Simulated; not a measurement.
# Ca4As4Ni2, r2SCAN: a self-consistent calculation at fixed positions

Program: an electronic-structure code (development build), plane waves with its own PAW datasets. The cell is a known structure type with other elements put in, at an estimated volume. It was generated, and needn't be a real material.

## Input

Lengths are in Å, energies in eV and positions fractional. Keys for the starting density, mixing and convergence are left out.

```yaml
crystal:
  lattice:
    - [6.1391, 0.0, 0.0]
    - [3.06955, -6.442965, 0.0]
    - [0.0, 0.0, -5.338735]
  atoms:
    - { symbol: Ca, position: [0.40888, 0.18224, 0.75] }
    - { symbol: Ca, position: [0.59112, 0.81776, 0.25] }
    - { symbol: Ca, position: [0.79154, 0.41692, 0.75] }
    - { symbol: Ca, position: [0.20846, 0.58308, 0.25] }
    - { symbol: As, position: [0.28591, 0.79504, 0.75] }
    - { symbol: As, position: [0.71409, 0.20496, 0.25] }
    - { symbol: As, position: [0.08095, 0.20496, 0.25] }
    - { symbol: As, position: [0.91905, 0.79504, 0.75] }
    - { symbol: Ni, position: [0.0, 0.0, 0.0] }
    - { symbol: Ni, position: [0.0, 0.0, 0.5] }
kpoints:
  mp_grid: { grid: [3, 3, 4], shift: [0.0, 0.0, 0.0] }
magnetization:
  spin_polarized: false
scf:
  occupations: { method: fermi_dirac }
  lower_state_search: "off"
hamiltonian:
  pseudopotentials: { kind: paw }
  xc: r2scan
basis:
  ecutwfc: 500
```

## Result

- Free energy: -38440.5799 eV per cell, -3844.0580 eV per atom (its zero depends on the PAW datasets)
- Energy extrapolated to zero smearing: -38440.4895 eV per cell
- Valence electrons: 136
- k-points at the start of the run: 12
- Spin: not polarised

Electrons near each atom are the smooth valence density's integral over a sphere (radii in Å: Ca 1.40, As 1.40, Ni 1.38). The spheres may overlap, only waves up to 11 Å⁻¹ are summed, and the values aren't ionic charges.

| Atom | Electrons |
|---|---|
| Ca 1 | 8.40 |
| Ca 2 | 8.40 |
| Ca 3 | 8.46 |
| Ca 4 | 8.46 |
| As 5 | 14.64 |
| As 6 | 14.64 |
| As 7 | 14.64 |
| As 8 | 14.64 |
| Ni 9 | 18.56 |
| Ni 10 | 18.56 |

Long-wave Fourier components of the smooth valence density, as its integral over the cell times exp(-iG·r), in electrons:

| h k l | d, Å | Re | Im |
|---|---|---|---|
| 0 1 0 | 6.443 | 41.2 | 0.00 |
| 1 0 0 | 5.542 | 40.7 | 0.00 |
| 1 1 0 | 5.542 | 40.7 | 0.00 |
| 0 1 1 | 4.111 | -26.3 | 0.00 |
| 0 1 -1 | 4.111 | 26.3 | 0.00 |
| 1 0 1 | 3.845 | 5.46 | 0.00 |
| 1 0 -1 | 3.845 | -5.46 | 0.00 |
| 1 1 1 | 3.845 | -5.46 | 0.00 |
| 1 1 -1 | 3.845 | 5.46 | 0.00 |
| 1 2 0 | 3.519 | 15.7 | 0.00 |
| 1 -1 0 | 3.519 | 15.7 | 0.00 |
| 0 2 0 | 3.221 | -9.16 | 0.00 |
| 2 1 0 | 3.070 | 22.4 | 0.00 |
| 1 2 1 | 2.938 | -33.5 | 0.00 |

This state isn't known to be the ground state.
